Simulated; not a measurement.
# S8CuFeCr4, BLYP +U: a self-consistent calculation at fixed positions

Program: an electronic-structure code (development build), plane waves with its own PAW datasets. The cell matches entry 1521718 of the Crystallography Open Database, at 1.032 times its volume per atom.

## Input

Lengths are in Å, energies in eV and positions fractional. Keys for the starting density, mixing and convergence are left out.

```yaml
crystal:
  lattice:
    - [0.0, 5.006227, 5.006227]
    - [5.006227, 0.0, 5.006227]
    - [5.006227, 5.006227, 0.0]
  atoms:
    - { symbol: S, position: [0.6148, 0.6148, 0.6148] }
    - { symbol: S, position: [0.1556, 0.6148, 0.6148] }
    - { symbol: S, position: [0.6148, 0.6148, 0.1556] }
    - { symbol: S, position: [0.6148, 0.1556, 0.6148] }
    - { symbol: S, position: [0.1317, 0.1317, 0.1317] }
    - { symbol: S, position: [0.6049, 0.1317, 0.1317] }
    - { symbol: S, position: [0.1317, 0.1317, 0.6049] }
    - { symbol: S, position: [0.1317, 0.6049, 0.1317] }
    - { symbol: Cu, position: [0.75, 0.75, 0.75] }
    - { symbol: Fe, position: [0.0, 0.0, 0.0] }
    - { symbol: Cr, position: [0.3749, 0.3749, 0.3749] }
    - { symbol: Cr, position: [0.8753, 0.3749, 0.3749] }
    - { symbol: Cr, position: [0.3749, 0.3749, 0.8753] }
    - { symbol: Cr, position: [0.3749, 0.8753, 0.3749] }
kpoints:
  mp_grid: { grid: [3, 3, 3], shift: [0.0, 0.0, 0.0] }
magnetization:
  spin_polarized: false
scf:
  occupations: { method: fermi_dirac }
  lower_state_search: "off"
hamiltonian:
  pseudopotentials: { kind: paw }
  xc: blyp
  hubbard:
    projectors: all-electron-ortho-atomic
    sites:
      - { species: Cr, l: d, u: 2.51, j: 0.87 }
      - { species: Fe, l: d, u: 6.72, j: 0.66 }
basis:
  ecutwfc: 420
```

## Result

- Free energy: -31906.2987 eV per cell, -2279.0213 eV per atom (its zero depends on the PAW datasets)
- Energy extrapolated to zero smearing: -31906.0169 eV per cell
- Valence electrons: 139
- k-points at the start of the run: 4
- Spin: not polarised

Electrons near each atom are the smooth valence density's integral over a sphere (radii in Å: S 1.32, Cu 1.40, Fe 1.40, Cr 1.40). The spheres may overlap, only waves up to 11 Å⁻¹ are summed, and the values aren't ionic charges.

| Atom | Electrons |
|---|---|
| S 1 | 5.42 |
| S 2 | 5.42 |
| S 3 | 5.42 |
| S 4 | 5.42 |
| S 5 | 5.43 |
| S 6 | 5.43 |
| S 7 | 5.43 |
| S 8 | 5.43 |
| Cu 9 | 18.60 |
| Fe 10 | 15.74 |
| Cr 11 | 13.39 |
| Cr 12 | 13.39 |
| Cr 13 | 13.39 |
| Cr 14 | 13.39 |

Eigenvalues of the Hubbard occupation matrices (for one spin):

- Fe 10 3d: 0.48 0.48 0.48 0.98 0.98
- Cr 11 3d: 0.32 0.32 0.52 0.52 0.80
- Cr 12 3d: 0.32 0.32 0.52 0.52 0.80
- Cr 13 3d: 0.32 0.32 0.52 0.52 0.80
- Cr 14 3d: 0.32 0.32 0.52 0.52 0.80

Long-wave Fourier components of the smooth valence density, as its integral over the cell times exp(-iG·r), in electrons:

| h k l | d, Å | Re | Im |
|---|---|---|---|
| 0 0 1 | 5.781 | -5.19 | -2.04 |
| 0 1 0 | 5.781 | -5.19 | -2.04 |
| 1 0 0 | 5.781 | -5.19 | -2.04 |
| 1 1 1 | 5.781 | -5.19 | 2.04 |
| 0 1 1 | 5.006 | -2.39 | 0.00 |
| 1 0 1 | 5.006 | -2.39 | 0.00 |
| 1 1 0 | 5.006 | -2.39 | 0.00 |
| 0 1 -1 | 3.540 | 28.2 | 0.00 |
| 1 0 -1 | 3.540 | 28.2 | 0.00 |
| 1 1 2 | 3.540 | 28.2 | 0.00 |
| 1 2 1 | 3.540 | 28.2 | 0.00 |
| 1 -1 0 | 3.540 | 28.2 | 0.00 |
| 2 1 1 | 3.540 | 28.2 | 0.00 |
| 0 1 2 | 3.019 | 24.2 | -27.5 |

A later search on this cell and these settings reached a state 60 meV per atom lower, so the state above isn't the ground state.
